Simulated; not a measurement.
# Ga4Pt4Ce2, PBE: a self-consistent calculation at fixed positions

Program: an electronic-structure code (development build), plane waves with its own PAW datasets. The cell is a known structure type with other elements put in, then strained and with its atoms displaced. It was generated, and needn't be a real material.

## Input

Lengths are in Å, energies in eV and positions fractional. Keys for the starting density, mixing and convergence are left out.

```yaml
crystal:
  lattice:
    - [4.378777, -0.031334, -0.027492]
    - [-0.031334, 4.468958, 0.027948]
    - [-0.062323, 0.063357, 9.950639]
  atoms:
    - { symbol: Ga, position: [0.019648, 0.936614, 0.478096] }
    - { symbol: Ga, position: [0.544196, 0.525221, 0.512408] }
    - { symbol: Pt, position: [0.985987, 0.055743, 0.018358] }
    - { symbol: Pt, position: [0.511866, 0.487106, 0.981615] }
    - { symbol: Pt, position: [0.958739, 0.439888, 0.646917] }
    - { symbol: Pt, position: [0.555906, 0.024029, 0.363226] }
    - { symbol: Ga, position: [0.008966, 0.523712, 0.876823] }
    - { symbol: Ga, position: [0.463174, 0.987167, 0.093073] }
    - { symbol: Ce, position: [0.996958, 0.482517, 0.217468] }
    - { symbol: Ce, position: [0.451206, 0.946819, 0.742231] }
kpoints:
  mp_grid: { grid: [4, 4, 2], shift: [0.0, 0.5, 0.0] }
magnetization:
  spin_polarized: false
scf:
  occupations: { method: fermi_dirac }
  lower_state_search: "off"
hamiltonian:
  pseudopotentials: { kind: paw }
  xc: pbe
basis:
  ecutwfc: 420
```

## Result

- Free energy: -78382.2806 eV per cell, -7838.2281 eV per atom (its zero depends on the PAW datasets)
- Energy extrapolated to zero smearing: -78382.0105 eV per cell
- Valence electrons: 148
- k-points at the start of the run: 16
- Spin: not polarised

Electrons near each atom are the smooth valence density's integral over a sphere (radii in Å: Ga 1.40, Pt 1.40, Ce 1.40). The spheres may overlap, only waves up to 11 Å⁻¹ are summed, and the values aren't ionic charges.

| Atom | Electrons |
|---|---|
| Ga 1 | 12.19 |
| Ga 2 | 12.29 |
| Pt 3 | 17.30 |
| Pt 4 | 17.22 |
| Pt 5 | 17.13 |
| Pt 6 | 17.04 |
| Ga 7 | 12.66 |
| Ga 8 | 12.73 |
| Ce 9 | 9.30 |
| Ce 10 | 9.27 |

Long-wave Fourier components of the smooth valence density, as its integral over the cell times exp(-iG·r), in electrons:

| h k l | d, Å | Re | Im |
|---|---|---|---|
| 0 0 1 | 9.950 | 8.70 | 2.00 |
| 0 0 2 | 4.975 | 33.4 | -1.52 |
| 0 1 0 | 4.468 | -0.95 | -3.43 |
| 1 0 0 | 4.378 | 1.31 | 7.25 |
| 0 1 1 | 4.095 | -2.82 | -30.8 |
| 0 1 -1 | 4.057 | -0.45 | 19.9 |
| 1 0 -1 | 4.026 | -0.82 | -21.3 |
| 1 0 1 | 3.989 | 2.48 | 7.71 |
| 0 1 2 | 3.345 | -1.60 | 4.97 |
| 0 0 3 | 3.317 | 14.8 | -7.03 |
| 1 0 -2 | 3.307 | -2.77 | 9.45 |
| 0 1 -2 | 3.304 | 7.83 | -3.34 |
| 1 0 2 | 3.267 | -6.62 | -4.37 |
| 1 -1 0 | 3.149 | -11.8 | -0.76 |

This state isn't known to be the ground state.
